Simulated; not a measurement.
# Na4Mg2Pb2, r2SCAN: a self-consistent calculation at fixed positions

Program: an electronic-structure code (development build), plane waves with its own PAW datasets. The cell is strained, with displaced atoms. It was generated, and needn't be a real material.

## Input

Lengths are in Å, energies in eV and positions fractional. Keys for the starting density, mixing and convergence are left out.

```yaml
crystal:
  lattice:
    - [5.278403, 0.027148, 0.01804]
    - [-2.61569, 4.416912, -0.017397]
    - [0.035906, -0.019253, 10.241025]
  atoms:
    - { symbol: Na, position: [0.353347, 0.676266, 0.58396] }
    - { symbol: Na, position: [0.644171, 0.336289, 0.078372] }
    - { symbol: Na, position: [0.332521, 0.64074, 0.916507] }
    - { symbol: Na, position: [0.65795, 0.331328, 0.419716] }
    - { symbol: Mg, position: [0.008063, 0.999768, 0.268769] }
    - { symbol: Mg, position: [0.007452, 0.985178, 0.742484] }
    - { symbol: Pb, position: [0.328746, 0.630274, 0.231441] }
    - { symbol: Pb, position: [0.652554, 0.302262, 0.740231] }
kpoints:
  mp_grid: { grid: [4, 4, 2], shift: [0.5, 0.0, 0.5] }
magnetization:
  spin_polarized: false
scf:
  occupations: { method: fermi_dirac }
  lower_state_search: "off"
hamiltonian:
  pseudopotentials: { kind: paw }
  xc: r2scan
basis:
  ecutwfc: 500
```

## Result

- Free energy: -33650.7902 eV per cell, -4206.3488 eV per atom (its zero depends on the PAW datasets)
- Energy extrapolated to zero smearing: -33650.7816 eV per cell
- Valence electrons: 84
- k-points at the start of the run: 16
- Spin: not polarised

Electrons near each atom are the smooth valence density's integral over a sphere (radii in Å: Na 1.40, Mg 1.40, Pb 1.40). The spheres may overlap, only waves up to 11 Å⁻¹ are summed, and the values aren't ionic charges.

| Atom | Electrons |
|---|---|
| Na 1 | 8.23 |
| Na 2 | 8.22 |
| Na 3 | 8.23 |
| Na 4 | 8.23 |
| Mg 5 | 8.78 |
| Mg 6 | 8.77 |
| Pb 7 | 12.14 |
| Pb 8 | 12.14 |

Long-wave Fourier components of the smooth valence density, as the integral over the cell of the density times exp(-iG·r), in electrons:

| h k l | d, Å | Re | Im |
|---|---|---|---|
| 0 0 1 | 10.241 | -0.79 | 0.52 |
| 0 0 2 | 5.120 | -22.6 | -2.68 |
| 1 0 0 | 4.556 | -11.9 | -1.76 |
| 1 -1 0 | 4.514 | -5.51 | -0.03 |
| 0 1 0 | 4.430 | -9.93 | -1.95 |
| 1 0 1 | 4.169 | -6.25 | -3.17 |
| 1 0 -1 | 4.156 | 3.63 | -1.26 |
| 1 -1 1 | 4.143 | 4.76 | -1.23 |
| 1 -1 -1 | 4.118 | -4.89 | 4.38 |
| 0 1 -1 | 4.072 | -6.69 | -2.39 |
| 0 1 1 | 4.060 | 0.13 | 3.73 |
| 0 0 3 | 3.414 | 2.61 | -0.71 |
| 1 0 2 | 3.410 | -14.8 | 5.05 |
| 1 -1 2 | 3.399 | -12.2 | 1.95 |

This state isn't known to be the ground state.
